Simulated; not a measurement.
# Pb2Ir3S2, PBE: a self-consistent calculation at fixed positions

Program: an electronic-structure code (development build), plane waves with its own PAW datasets. The cell is a known structure type with other elements put in, then strained and with its atoms displaced. It was generated, and needn't be a real material.

## Input

Lengths are in Å, energies in eV and positions fractional. Keys for the starting density, mixing and convergence are left out.

```yaml
crystal:
  lattice:
    - [2.860951, -1.901794, -5.024763]
    - [-0.000181, 3.226461, -4.820824]
    - [2.610538, 1.75701, 4.922606]
  atoms:
    - { symbol: Pb, position: [0.99784, 0.003835, 0.964294] }
    - { symbol: Pb, position: [0.482478, 0.542555, 0.490625] }
    - { symbol: Ir, position: [0.50818, 0.997525, 0.479862] }
    - { symbol: Ir, position: [0.028083, 0.507711, 0.486903] }
    - { symbol: Ir, position: [0.076908, 0.955616, 0.539563] }
    - { symbol: S, position: [0.211761, 0.294121, 0.851405] }
    - { symbol: S, position: [0.69726, 0.732791, 0.140608] }
kpoints:
  mp_grid: { grid: [4, 4, 4], shift: [0.5, 0.0, 0.0] }
magnetization:
  spin_polarized: false
scf:
  occupations: { method: fermi_dirac, width: 0.0154 }
  lower_state_search: "off"
hamiltonian:
  pseudopotentials: { kind: paw }
  xc: pbe
basis:
  ecutwfc: 420
```

## Result

- Free energy: -61420.1555 eV per cell, -8774.3079 eV per atom (its zero depends on the PAW datasets)
- Energy extrapolated to zero smearing: -61420.1530 eV per cell
- Valence electrons: 91
- k-points at the start of the run: 32
- Spin: not polarised

Electrons near each atom are the smooth valence density's integral over a sphere (radii in Å: Pb 1.40, Ir 1.40, S 1.32). The spheres may overlap, only waves up to 11 Å⁻¹ are summed, and the values aren't ionic charges.

| Atom | Electrons |
|---|---|
| Pb 1 | 12.20 |
| Pb 2 | 12.21 |
| Ir 3 | 16.02 |
| Ir 4 | 16.11 |
| Ir 5 | 16.62 |
| S 6 | 5.91 |
| S 7 | 5.59 |

Long-wave Fourier components of the smooth valence density, as its integral over the cell times exp(-iG·r), in electrons:

| h k l | d, Å | Re | Im |
|---|---|---|---|
| 1 1 -1 | 4.914 | 9.38 | -7.83 |
| 1 0 0 | 4.740 | 11.4 | -9.13 |
| 0 1 0 | 4.690 | 11.7 | 7.21 |
| 0 0 1 | 4.482 | -34.2 | 2.31 |
| 1 0 -1 | 4.280 | 1.13 | 0.77 |
| 0 1 -1 | 3.980 | 0.96 | -11.2 |
| 1 1 0 | 3.970 | -0.44 | -2.32 |
| 2 1 -1 | 3.033 | 9.03 | 1.52 |
| 1 -1 0 | 2.930 | 6.15 | -0.11 |
| 1 1 -2 | 2.900 | 6.68 | 4.49 |
| 1 2 -1 | 2.897 | 9.28 | -5.78 |
| 0 1 1 | 2.803 | 7.25 | -1.58 |
| 1 0 1 | 2.732 | 9.62 | 11.3 |
| 2 1 -2 | 2.612 | 11.9 | -0.18 |

This state isn't known to be the ground state.
